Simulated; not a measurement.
# Ba2In4O8, LDA: a self-consistent calculation at fixed positions

Program: an electronic-structure code (development build), plane waves with its own PAW datasets. The cell is a known structure type with other elements put in, at an estimated volume. It was generated, and needn't be a real material.

## Input

Lengths are in Å, energies in eV and positions fractional. Keys for the starting density, mixing and convergence are left out.

```yaml
crystal:
  lattice:
    - [2.770057, 4.797874, 0.0]
    - [-2.770057, 4.797874, 0.0]
    - [0.0, 0.0, 9.329267]
  atoms:
    - { symbol: Ba, position: [0.0, 0.0, 0.25] }
    - { symbol: Ba, position: [0.0, 0.0, 0.75] }
    - { symbol: In, position: [0.3333, 0.3334, 0.051] }
    - { symbol: In, position: [0.6666, 0.6667, 0.551] }
    - { symbol: In, position: [0.3333, 0.3334, 0.449] }
    - { symbol: In, position: [0.6667, 0.6667, 0.949] }
    - { symbol: O, position: [0.3333, 0.3334, 0.25] }
    - { symbol: O, position: [0.6666, 0.6667, 0.75] }
    - { symbol: O, position: [0.343, 0.657, 0.0] }
    - { symbol: O, position: [0.343, 0.0, 0.5] }
    - { symbol: O, position: [0.0, 0.343, 0.0] }
    - { symbol: O, position: [0.657, 0.343, 0.5] }
    - { symbol: O, position: [0.657, 0.0, 0.0] }
    - { symbol: O, position: [0.0, 0.657, 0.5] }
kpoints:
  mp_grid: { grid: [4, 4, 2], shift: [0.0, 0.0, 0.5] }
magnetization:
  spin_polarized: false
scf:
  occupations: { method: fermi_dirac }
  lower_state_search: "off"
hamiltonian:
  pseudopotentials: { kind: paw }
  xc: lda
basis:
  ecutwfc: 420
```

## Result

- Free energy: -37829.8349 eV per cell, -2702.1311 eV per atom (its zero depends on the PAW datasets)
- Energy extrapolated to zero smearing: -37829.8349 eV per cell
- Valence electrons: 120
- k-points at the start of the run: 16
- Spin: not polarised

Electrons near each atom are the smooth valence density's integral over a sphere (radii in Å: Ba 1.40, In 1.40, O 0.95). The spheres may overlap, only waves up to 11 Å⁻¹ are summed, and the values aren't ionic charges.

| Atom | Electrons |
|---|---|
| Ba 1 | 7.27 |
| Ba 2 | 7.27 |
| In 3 | 12.88 |
| In 4 | 12.88 |
| In 5 | 12.88 |
| In 6 | 12.88 |
| O 7 | 5.83 |
| O 8 | 5.83 |
| O 9 | 5.79 |
| O 10 | 5.79 |
| O 11 | 5.79 |
| O 12 | 5.79 |
| O 13 | 5.79 |
| O 14 | 5.79 |

Long-wave Fourier components of the smooth valence density, as its integral over the cell times exp(-iG·r), in electrons:

| h k l | d, Å | Re | Im |
|---|---|---|---|
| 0 1 0 | 4.798 | -14.3 | 0.01 |
| 1 0 0 | 4.798 | -14.3 | 0.00 |
| 1 1 0 | 4.798 | -14.3 | 0.00 |
| 0 0 2 | 4.665 | 42.0 | 0.00 |
| 0 1 1 | 4.267 | -19.8 | 0.01 |
| 0 1 -1 | 4.267 | 19.8 | -0.01 |
| 1 0 1 | 4.267 | -19.8 | 0.00 |
| 1 0 -1 | 4.267 | 19.8 | 0.01 |
| 1 1 1 | 4.267 | 19.8 | 0.00 |
| 1 1 -1 | 4.267 | -19.8 | 0.00 |
| 0 1 2 | 3.345 | -17.4 | 0.00 |
| 0 1 -2 | 3.345 | -17.4 | 0.00 |
| 1 0 2 | 3.345 | -17.4 | 0.00 |
| 1 0 -2 | 3.345 | -17.4 | 0.00 |

This state isn't known to be the ground state.
